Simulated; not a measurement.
# AgLaO2, PBE: a self-consistent calculation at fixed positions

Program: an electronic-structure code (development build), plane waves with its own PAW datasets. The cell is a known structure type with other elements put in, at an estimated volume. It was generated, and needn't be a real material.

## Input

Lengths are in Å, energies in eV and positions fractional. Keys for the starting density, mixing and convergence are left out.

```yaml
crystal:
  lattice:
    - [3.570648, 0.0, 0.0]
    - [-1.785324, 3.092275, 0.0]
    - [-1.785324, 1.030755, 6.428999]
  atoms:
    - { symbol: Ag, position: [0.0, 0.0, 0.0] }
    - { symbol: La, position: [0.5, 0.5, 0.5] }
    - { symbol: O, position: [0.1091, 0.8909, 0.3273] }
    - { symbol: O, position: [0.8909, 0.1091, 0.6727] }
kpoints:
  mp_grid: { grid: [6, 6, 3], shift: [0.0, 0.0, 0.5] }
magnetization:
  spin_polarized: false
scf:
  occupations: { method: fermi_dirac }
  lower_state_search: "off"
hamiltonian:
  pseudopotentials: { kind: paw }
  xc: pbe
basis:
  ecutwfc: 420
```

## Result

- Free energy: -14978.8963 eV per cell, -3744.7241 eV per atom (its zero depends on the PAW datasets)
- Energy extrapolated to zero smearing: -14978.8963 eV per cell
- Valence electrons: 42
- k-points at the start of the run: 34
- Spin: not polarised

Electrons near each atom are the smooth valence density's integral over a sphere (radii in Å: Ag 1.40, La 1.40, O 0.95). The spheres may overlap, only waves up to 11 Å⁻¹ are summed, and the values aren't ionic charges.

| Atom | Electrons |
|---|---|
| Ag 1 | 18.02 |
| La 2 | 8.48 |
| O 3 | 5.71 |
| O 4 | 5.71 |

Long-wave Fourier components of the smooth valence density, as its integral over the cell times exp(-iG·r), in electrons:

| h k l | d, Å | Re | Im |
|---|---|---|---|
| 0 0 1 | 6.429 | 3.29 | 0.00 |
| 0 0 2 | 3.215 | 12.6 | 0.00 |
| 0 1 0 | 3.053 | 15.6 | 0.00 |
| 1 0 0 | 3.053 | 15.6 | 0.00 |
| 1 -1 -1 | 3.053 | 15.6 | 0.00 |
| 0 1 1 | 2.945 | 18.2 | 0.00 |
| 1 0 -1 | 2.945 | 18.2 | 0.00 |
| 1 -1 0 | 2.945 | 18.2 | 0.00 |
| 0 1 -1 | 2.603 | 6.89 | 0.00 |
| 1 0 1 | 2.603 | 6.89 | 0.00 |
| 1 -1 -2 | 2.603 | 6.89 | 0.00 |
| 0 1 2 | 2.413 | 0.51 | 0.00 |
| 1 0 -2 | 2.413 | 0.51 | 0.00 |
| 1 -1 1 | 2.413 | 0.51 | 0.00 |

This state isn't known to be the ground state.
